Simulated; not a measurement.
# Fe2Nb2O8, PBE +U: a self-consistent calculation at fixed positions

Program: an electronic-structure code (development build), plane waves with its own PAW datasets. The cell is strained, with displaced atoms. It was generated, and needn't be a real material.

## Input

Lengths are in Å, energies in eV and positions fractional. Keys for the starting density, mixing and convergence are left out.

```yaml
crystal:
  lattice:
    - [4.752187, -0.006992, 0.010113]
    - [-0.007853, 5.41742, 0.03588]
    - [0.004767, 0.02968, 4.725258]
  atoms:
    - { symbol: Fe, position: [0.233703, 0.638178, 0.483111] }
    - { symbol: Fe, position: [0.771245, 0.333836, 0.52371] }
    - { symbol: Nb, position: [0.258019, 0.168658, 0.007031] }
    - { symbol: Nb, position: [0.748576, 0.804508, 0.999702] }
    - { symbol: O, position: [0.909195, 0.102955, 0.751289] }
    - { symbol: O, position: [0.576692, 0.123722, 0.202142] }
    - { symbol: O, position: [0.054107, 0.879146, 0.23086] }
    - { symbol: O, position: [0.417518, 0.888467, 0.773847] }
    - { symbol: O, position: [0.401938, 0.409575, 0.750698] }
    - { symbol: O, position: [0.067134, 0.386341, 0.251577] }
    - { symbol: O, position: [0.561368, 0.594142, 0.250925] }
    - { symbol: O, position: [0.90314, 0.622382, 0.724719] }
kpoints:
  mp_grid: { grid: [4, 4, 4], shift: [0.0, 0.0, 0.0] }
magnetization:
  spin_polarized: true
scf:
  occupations: { method: fermi_dirac }
hamiltonian:
  pseudopotentials: { kind: paw }
  xc: pbe
  hubbard:
    projectors: all-electron-ortho-atomic
    sites:
      - { species: Fe, l: d, u_eff: 2.59 }
      - { species: Nb, l: d, u_eff: 1.62 }
basis:
  ecutwfc: 420
```

## Result

- Free energy: -22602.1728 eV per cell, -1883.5144 eV per atom (its zero depends on the PAW datasets)
- Energy extrapolated to zero smearing: -22602.1725 eV per cell
- Valence electrons: 106
- k-points at the start of the run: 36
- Spin: collinear
- Total spin moment of the cell: about 0.0 μB

Electrons near each atom are the smooth valence density's integral over a sphere (radii in Å: Fe 1.40, Nb 1.40, O 0.95). The spheres may overlap, only waves up to 11 Å⁻¹ are summed, and the values aren't ionic charges. The spin moments are the program's own, from other spheres that don't overlap.

| Atom | Electrons | Spin moment, μB |
|---|---|---|
| Fe 1 | 16.21 | 3.77 |
| Fe 2 | 16.23 | -3.58 |
| Nb 3 | 12.46 | -0.01 |
| Nb 4 | 12.61 | 0.01 |
| O 5 | 5.83 | -0.18 |
| O 6 | 5.86 | -0.04 |
| O 7 | 5.86 | 0.07 |
| O 8 | 5.80 | 0.05 |
| O 9 | 5.81 | 0.03 |
| O 10 | 5.86 | 0.00 |
| O 11 | 5.83 | 0.06 |
| O 12 | 5.91 | -0.01 |

Long-wave Fourier components of the smooth valence density, as its integral over the cell times exp(-iG·r), in electrons:

| h k l | d, Å | Re | Im |
|---|---|---|---|
| 0 1 0 | 5.417 | -8.44 | -0.20 |
| 1 0 0 | 4.752 | 2.67 | 0.70 |
| 0 0 1 | 4.725 | -5.58 | 0.38 |
| 0 1 1 | 3.584 | 23.9 | 1.75 |
| 1 -1 0 | 3.578 | -6.17 | 1.34 |
| 1 1 0 | 3.567 | 4.88 | 1.92 |
| 0 1 -1 | 3.538 | 21.8 | 0.32 |
| 1 0 1 | 3.356 | -8.32 | -0.56 |
| 1 0 -1 | 3.345 | -2.07 | 0.16 |
| 1 1 1 | 2.862 | -24.7 | -1.10 |
| 1 -1 -1 | 2.861 | 28.5 | -2.84 |
| 1 -1 1 | 2.844 | 28.4 | -3.66 |
| 1 1 -1 | 2.832 | -28.9 | -1.16 |
| 0 2 0 | 2.708 | -8.40 | -2.55 |

This state isn't known to be the ground state.
